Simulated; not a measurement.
# Nb4Mg4Ge4, r2SCAN: a self-consistent calculation at fixed positions

Program: an electronic-structure code (development build), plane waves with its own PAW datasets. The cell is a known structure type with other elements put in, then strained and with its atoms displaced. It was generated, and needn't be a real material.

## Input

Lengths are in Å, energies in eV and positions fractional. Keys for the starting density, mixing and convergence are left out.

```yaml
crystal:
  lattice:
    - [6.618536, 0.040479, 0.125344]
    - [0.024171, 3.977564, 0.044003]
    - [0.143341, 0.084271, 7.742889]
  atoms:
    - { symbol: Nb, position: [0.01161, 0.248274, 0.679225] }
    - { symbol: Nb, position: [0.481593, 0.739383, 0.180755] }
    - { symbol: Nb, position: [0.524002, 0.254598, 0.828971] }
    - { symbol: Nb, position: [0.980793, 0.755739, 0.324329] }
    - { symbol: Mg, position: [0.160884, 0.249719, 0.075077] }
    - { symbol: Mg, position: [0.350361, 0.749775, 0.563617] }
    - { symbol: Mg, position: [0.6551, 0.253879, 0.431408] }
    - { symbol: Mg, position: [0.839411, 0.750682, 0.93558] }
    - { symbol: Ge, position: [0.283809, 0.25024, 0.376721] }
    - { symbol: Ge, position: [0.220059, 0.751097, 0.879436] }
    - { symbol: Ge, position: [0.782254, 0.242996, 0.118536] }
    - { symbol: Ge, position: [0.724899, 0.743056, 0.613071] }
kpoints:
  mp_grid: { grid: [3, 5, 3], shift: [0.0, 0.5, 0.5] }
magnetization:
  spin_polarized: false
scf:
  occupations: { method: gaussian, width: 0.0387 }
  lower_state_search: "off"
hamiltonian:
  pseudopotentials: { kind: paw }
  xc: r2scan
basis:
  ecutwfc: 500
```

## Result

- Free energy: -43172.3719 eV per cell, -3597.6977 eV per atom (its zero depends on the PAW datasets)
- Energy extrapolated to zero smearing: -43172.3699 eV per cell
- Valence electrons: 148
- k-points at the start of the run: 23
- Spin: not polarised

Electrons near each atom are the smooth valence density's integral over a sphere (radii in Å: Nb 1.40, Mg 1.40, Ge 1.40). The spheres may overlap, only waves up to 11 Å⁻¹ are summed, and the values aren't ionic charges.

| Atom | Electrons |
|---|---|
| Nb 1 | 11.11 |
| Nb 2 | 11.16 |
| Nb 3 | 11.11 |
| Nb 4 | 11.14 |
| Mg 5 | 9.48 |
| Mg 6 | 9.42 |
| Mg 7 | 9.48 |
| Mg 8 | 9.47 |
| Ge 9 | 13.34 |
| Ge 10 | 13.26 |
| Ge 11 | 13.32 |
| Ge 12 | 13.33 |

Long-wave Fourier components of the smooth valence density, as its integral over the cell times exp(-iG·r), in electrons:

| h k l | d, Å | Re | Im |
|---|---|---|---|
| 0 0 1 | 7.737 | -0.13 | -1.54 |
| 1 0 0 | 6.615 | -0.46 | 1.19 |
| 1 0 1 | 5.123 | 5.11 | 0.29 |
| 1 0 -1 | 4.938 | 7.25 | -1.06 |
| 0 1 0 | 3.977 | -0.52 | -0.01 |
| 0 0 2 | 3.869 | 3.55 | 0.66 |
| 0 1 1 | 3.568 | -12.4 | -1.40 |
| 0 1 -1 | 3.506 | 13.5 | -0.64 |
| 1 1 0 | 3.426 | 1.53 | 0.02 |
| 1 0 2 | 3.395 | 17.9 | 0.36 |
| 1 -1 0 | 3.391 | 1.36 | -0.28 |
| 2 0 0 | 3.307 | -20.5 | 1.72 |
| 1 0 -2 | 3.287 | -19.6 | 3.17 |
| 1 1 1 | 3.177 | 9.13 | 1.62 |

This state isn't known to be the ground state.
